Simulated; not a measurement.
# Ga4Te8Sr2, PBEsol: a self-consistent calculation at fixed positions

Program: an electronic-structure code (development build), plane waves with its own PAW datasets. The cell matches entry 1536651 of the Crystallography Open Database, at 0.997 times its volume per atom.

## Input

Lengths are in Å, energies in eV and positions fractional. Keys for the starting density, mixing and convergence are left out.

```yaml
crystal:
  lattice:
    - [3.36705029, 5.80541416, 0.0]
    - [3.36705029, -5.80541416, 0.0]
    - [0.0, 0.0, -11.62381694]
  atoms:
    - { symbol: Ga, position: [0.2411, 0.7565, 0.0] }
    - { symbol: Ga, position: [0.7589, 0.2435, 0.0] }
    - { symbol: Ga, position: [0.7565, 0.2411, 0.5] }
    - { symbol: Ga, position: [0.2435, 0.7589, 0.5] }
    - { symbol: Te, position: [0.5, 0.0, 0.6739] }
    - { symbol: Te, position: [0.0, 0.5, 0.8261] }
    - { symbol: Te, position: [0.5, 0.0, 0.3261] }
    - { symbol: Te, position: [0.0, 0.5, 0.1739] }
    - { symbol: Te, position: [0.6637, 0.8171, 0.0] }
    - { symbol: Te, position: [0.3363, 0.1829, 0.0] }
    - { symbol: Te, position: [0.8171, 0.6637, 0.5] }
    - { symbol: Te, position: [0.1829, 0.3363, 0.5] }
    - { symbol: Sr, position: [0.5, 0.5, 0.75] }
    - { symbol: Sr, position: [0.5, 0.5, 0.25] }
kpoints:
  mp_grid: { grid: [3, 3, 2], shift: [0.0, 0.0, 0.0] }
magnetization:
  spin_polarized: false
scf:
  occupations: { method: cold, width: 0.0356 }
  lower_state_search: "off"
hamiltonian:
  pseudopotentials: { kind: paw }
  xc: pbesol
basis:
  ecutwfc: 420
```

## Result

- Free energy: -77179.3521 eV per cell, -5512.8109 eV per atom (its zero depends on the PAW datasets)
- Energy extrapolated to zero smearing: -77179.3521 eV per cell
- Valence electrons: 200
- k-points at the start of the run: 8
- Spin: not polarised

Electrons near each atom are the smooth valence density's integral over a sphere (radii in Å: Ga 1.40, Te 1.40, Sr 1.40). The spheres may overlap, only waves up to 11 Å⁻¹ are summed, and the values aren't ionic charges.

| Atom | Electrons |
|---|---|
| Ga 1 | 12.06 |
| Ga 2 | 12.06 |
| Ga 3 | 12.06 |
| Ga 4 | 12.06 |
| Te 5 | 14.17 |
| Te 6 | 14.17 |
| Te 7 | 14.17 |
| Te 8 | 14.17 |
| Te 9 | 14.18 |
| Te 10 | 14.18 |
| Te 11 | 14.18 |
| Te 12 | 14.18 |
| Sr 13 | 7.97 |
| Sr 14 | 7.97 |

Long-wave Fourier components of the smooth valence density, as its integral over the cell times exp(-iG·r), in electrons:

| h k l | d, Å | Re | Im |
|---|---|---|---|
| 0 1 0 | 5.825 | -16.0 | 0.00 |
| 1 0 0 | 5.825 | -16.0 | 0.00 |
| 0 0 2 | 5.812 | 53.8 | 0.00 |
| 1 -1 0 | 5.805 | -53.9 | 0.00 |
| 0 1 1 | 5.208 | -0.21 | 0.00 |
| 0 1 -1 | 5.208 | -0.21 | 0.00 |
| 1 0 1 | 5.208 | 0.21 | 0.00 |
| 1 0 -1 | 5.208 | 0.21 | 0.00 |
| 0 1 2 | 4.114 | 11.8 | 0.00 |
| 0 1 -2 | 4.114 | 11.8 | 0.00 |
| 1 0 2 | 4.114 | 11.8 | 0.00 |
| 1 0 -2 | 4.114 | 11.8 | 0.00 |
| 1 -1 2 | 4.107 | 0.05 | 0.00 |
| 1 -1 -2 | 4.107 | 0.05 | 0.00 |

This state isn't known to be the ground state.
